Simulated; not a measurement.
# YBe2, PBE: a self-consistent calculation at fixed positions

Program: an electronic-structure code (development build), plane waves with its own PAW datasets. The cell is a known structure type with other elements put in, then strained and with its atoms displaced. It was generated, and needn't be a real material.

## Input

Lengths are in Å, energies in eV and positions fractional. Keys for the starting density, mixing and convergence are left out.

```yaml
crystal:
  lattice:
    - [2.076768, 3.51725, 0.00978]
    - [-1.961571, 3.450741, 0.005714]
    - [0.00321, 0.007062, 3.05742]
  atoms:
    - { symbol: "Y", position: [0.005735, 0.987972, 0.009937] }
    - { symbol: Be, position: [0.328252, 0.331594, 0.514331] }
    - { symbol: Be, position: [0.679338, 0.67012, 0.486549] }
kpoints:
  mp_grid: { grid: [5, 5, 6], shift: [0.0, 0.5, 0.5] }
magnetization:
  spin_polarized: false
scf:
  occupations: { method: fermi_dirac }
  lower_state_search: "off"
hamiltonian:
  pseudopotentials: { kind: paw }
  xc: pbe
basis:
  ecutwfc: 420
```

## Result

- Free energy: -4033.6646 eV per cell, -1344.5549 eV per atom (its zero depends on the PAW datasets)
- Energy extrapolated to zero smearing: -4033.6315 eV per cell
- Valence electrons: 15
- k-points at the start of the run: 75
- Spin: not polarised

Electrons near each atom are the smooth valence density's integral over a sphere (radii in Å: Y 1.40, Be 1.31). The spheres may overlap, only waves up to 11 Å⁻¹ are summed, and the values aren't ionic charges.

| Atom | Electrons |
|---|---|
| Y 1 | 9.13 |
| Be 2 | 1.99 |
| Be 3 | 1.99 |

Long-wave Fourier components of the smooth valence density, as its integral over the cell times exp(-iG·r), in electrons:

| h k l | d, Å | Re | Im |
|---|---|---|---|
| 1 0 0 | 3.544 | 5.49 | -0.21 |
| 1 1 0 | 3.482 | 5.21 | 0.28 |
| 0 1 0 | 3.444 | 5.29 | 0.48 |
| 0 0 1 | 3.057 | 4.01 | -0.34 |
| 1 0 1 | 2.320 | 3.92 | -0.37 |
| 1 0 -1 | 2.310 | 3.85 | 0.09 |
| 1 1 1 | 2.303 | 3.90 | -0.10 |
| 1 1 -1 | 2.292 | 3.90 | 0.35 |
| 0 1 1 | 2.287 | 3.87 | 0.03 |
| 0 1 -1 | 2.286 | 3.78 | 0.48 |
| 2 1 0 | 2.042 | 2.96 | 0.01 |
| 1 -1 0 | 2.018 | 2.86 | -0.32 |
| 1 2 0 | 1.984 | 2.73 | 0.32 |
| 2 0 0 | 1.772 | 2.30 | -0.16 |

This state isn't known to be the ground state.
